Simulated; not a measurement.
# B, a composed functional: a self-consistent calculation at fixed positions

Program: an electronic-structure code (development build), plane waves with its own PAW datasets. The cell is a known structure type with other elements put in, then strained and with its atoms displaced. It was generated, and needn't be a real material.

## Input

Lengths are in Å, energies in eV and positions fractional. Keys for the starting density, mixing and convergence are left out.

```yaml
crystal:
  lattice:
    - [-0.02817, 1.523453, 1.556572]
    - [1.537024, -0.013572, 1.541973]
    - [1.511281, 1.483111, 0.012171]
  atoms:
    - { symbol: B, position: [0.832238, 0.078611, 0.855981] }
kpoints:
  mp_grid: { grid: [10, 10, 10], shift: [0.0, 0.5, 0.5] }
magnetization:
  spin_polarized: false
scf:
  occupations: { method: gaussian, width: 0.0911 }
  lower_state_search: "off"
hamiltonian:
  pseudopotentials: { kind: paw }
  xc: { exchange: { pbe: 0.67, b88: 0.33 }, correlation: pbe }
basis:
  ecutwfc: 420
```

## Result

- Free energy: -154.5728 eV per cell, -154.5728 eV per atom (its zero depends on the PAW datasets)
- Energy extrapolated to zero smearing: -154.5724 eV per cell
- Valence electrons: 3
- k-points at the start of the run: 500
- Spin: not polarised

Electrons near each atom are the smooth valence density's integral over a sphere (radii in Å: B 1.15). The spheres may overlap, only waves up to 11 Å⁻¹ are summed, and the values aren't ionic charges.

| Atom | Electrons |
|---|---|
| B 1 | 2.80 |

Long-wave Fourier components of the smooth valence density, as its integral over the cell times exp(-iG·r), in electrons:

| h k l | d, Å | Re | Im |
|---|---|---|---|
| 1 0 0 | 1.799 | 0.12 | 0.22 |
| 0 1 0 | 1.776 | 0.20 | -0.11 |
| 1 1 1 | 1.755 | 0.02 | 0.20 |
| 0 0 1 | 1.736 | 0.11 | 0.14 |
| 1 1 0 | 1.543 | 0.02 | 0.01 |
| 0 1 1 | 1.538 | 0.02 | 0.01 |
| 1 -1 0 | 1.097 | 0.00 | -0.04 |
| 1 0 -1 | 1.090 | -0.04 | -0.01 |
| 1 2 1 | 1.089 | -0.02 | -0.04 |
| 2 1 1 | 1.089 | 0.04 | -0.03 |
| 0 1 -1 | 1.070 | -0.01 | 0.04 |
| 1 1 2 | 1.058 | 0.03 | -0.03 |
| 1 -1 -1 | 0.937 | -0.03 | -0.02 |
| 2 1 0 | 0.936 | 0.00 | -0.04 |

This state isn't known to be the ground state.
